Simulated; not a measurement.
# Si8Ni2Ce3, PBE: a self-consistent calculation at fixed positions

Program: an electronic-structure code (development build), plane waves with its own PAW datasets. The cell matches entry 1528894 of the Crystallography Open Database, at 0.999 times its volume per atom.

## Input

Lengths are in Å, energies in eV and positions fractional. Keys for the starting density, mixing and convergence are left out.

```yaml
crystal:
  lattice:
    - [2.0417312, 12.9730151, 0.0]
    - [2.0417312, -12.9730151, 0.0]
    - [0.0, 0.0, -4.17702717]
  atoms:
    - { symbol: Si, position: [0.4077, 0.5923, 0.0], spin: 0.0 }
    - { symbol: Si, position: [0.5923, 0.4077, 0.0], spin: 0.0 }
    - { symbol: Si, position: [0.4534, 0.5466, 0.5], spin: 0.0 }
    - { symbol: Si, position: [0.5466, 0.4534, 0.5], spin: 0.0 }
    - { symbol: Si, position: [0.224, 0.776, 0.0], spin: 0.0 }
    - { symbol: Si, position: [0.776, 0.224, 0.0], spin: 0.0 }
    - { symbol: Ni, position: [0.1335, 0.8665, 0.0], spin: 2.0 }
    - { symbol: Ni, position: [0.8665, 0.1335, 0.0], spin: 2.0 }
    - { symbol: Ce, position: [0.0, 0.0, 0.0], spin: 1.0 }
    - { symbol: Si, position: [0.0941, 0.9059, 0.5], spin: 0.0 }
    - { symbol: Si, position: [0.9059, 0.0941, 0.5], spin: 0.0 }
    - { symbol: Ce, position: [0.3162, 0.6838, 0.5], spin: 1.0 }
    - { symbol: Ce, position: [0.6838, 0.3162, 0.5], spin: 1.0 }
kpoints:
  mp_grid: { grid: [5, 5, 4], shift: [0.5, 0.5, 0.0] }
magnetization:
  spin_polarized: true
scf:
  occupations: { method: fermi_dirac }
  lower_state_search: "off"
hamiltonian:
  pseudopotentials: { kind: paw }
  xc: pbe
basis:
  ecutwfc: 420
```

## Result

- Free energy: -36500.6995 eV per cell, -2807.7461 eV per atom (its zero depends on the PAW datasets)
- Energy extrapolated to zero smearing: -36500.4244 eV per cell
- Valence electrons: 104
- k-points at the start of the run: 27
- Spin: collinear
- Total spin moment of the cell: about 0.7 μB

Electrons near each atom are the smooth valence density's integral over a sphere (radii in Å: Si 1.40, Ni 1.38, Ce 1.40). The spheres may overlap, only waves up to 11 Å⁻¹ are summed, and the values aren't ionic charges. The spin moments are the program's own, from other spheres that don't overlap.

| Atom | Electrons | Spin moment, μB |
|---|---|---|
| Si 1 | 3.67 | 0.00 |
| Si 2 | 3.67 | 0.00 |
| Si 3 | 3.84 | 0.00 |
| Si 4 | 3.84 | 0.00 |
| Si 5 | 3.50 | 0.00 |
| Si 6 | 3.50 | 0.00 |
| Ni 7 | 18.14 | 0.00 |
| Ni 8 | 18.14 | 0.00 |
| Ce 9 | 9.42 | -0.07 |
| Si 10 | 3.66 | 0.00 |
| Si 11 | 3.66 | 0.00 |
| Ce 12 | 9.38 | 0.35 |
| Ce 13 | 9.38 | 0.35 |

Long-wave Fourier components of the smooth valence density, as its integral over the cell times exp(-iG·r), in electrons:

| h k l | d, Å | Re | Im |
|---|---|---|---|
| 1 -1 0 | 12.973 | -2.76 | 0.00 |
| 2 -2 0 | 6.487 | -26.4 | 0.00 |
| 3 -3 0 | 4.324 | 17.4 | 0.00 |
| 0 0 1 | 4.177 | 23.8 | 0.00 |
| 0 1 0 | 4.034 | 18.6 | 0.00 |
| 1 0 0 | 4.034 | 18.6 | 0.00 |
| 1 -1 1 | 3.976 | 5.65 | 0.00 |
| 1 -1 -1 | 3.976 | 5.65 | 0.00 |
| 1 -2 0 | 3.693 | -10.3 | 0.00 |
| 2 -1 0 | 3.693 | -10.3 | 0.00 |
| 2 -2 1 | 3.512 | -20.3 | 0.00 |
| 2 -2 -1 | 3.512 | -20.3 | 0.00 |
| 4 -4 0 | 3.243 | 19.4 | 0.00 |
| 2 -3 0 | 3.209 | -16.1 | 0.00 |

This state isn't known to be the ground state. An open f shell has many self-consistent states, and a run often ends in a higher one.
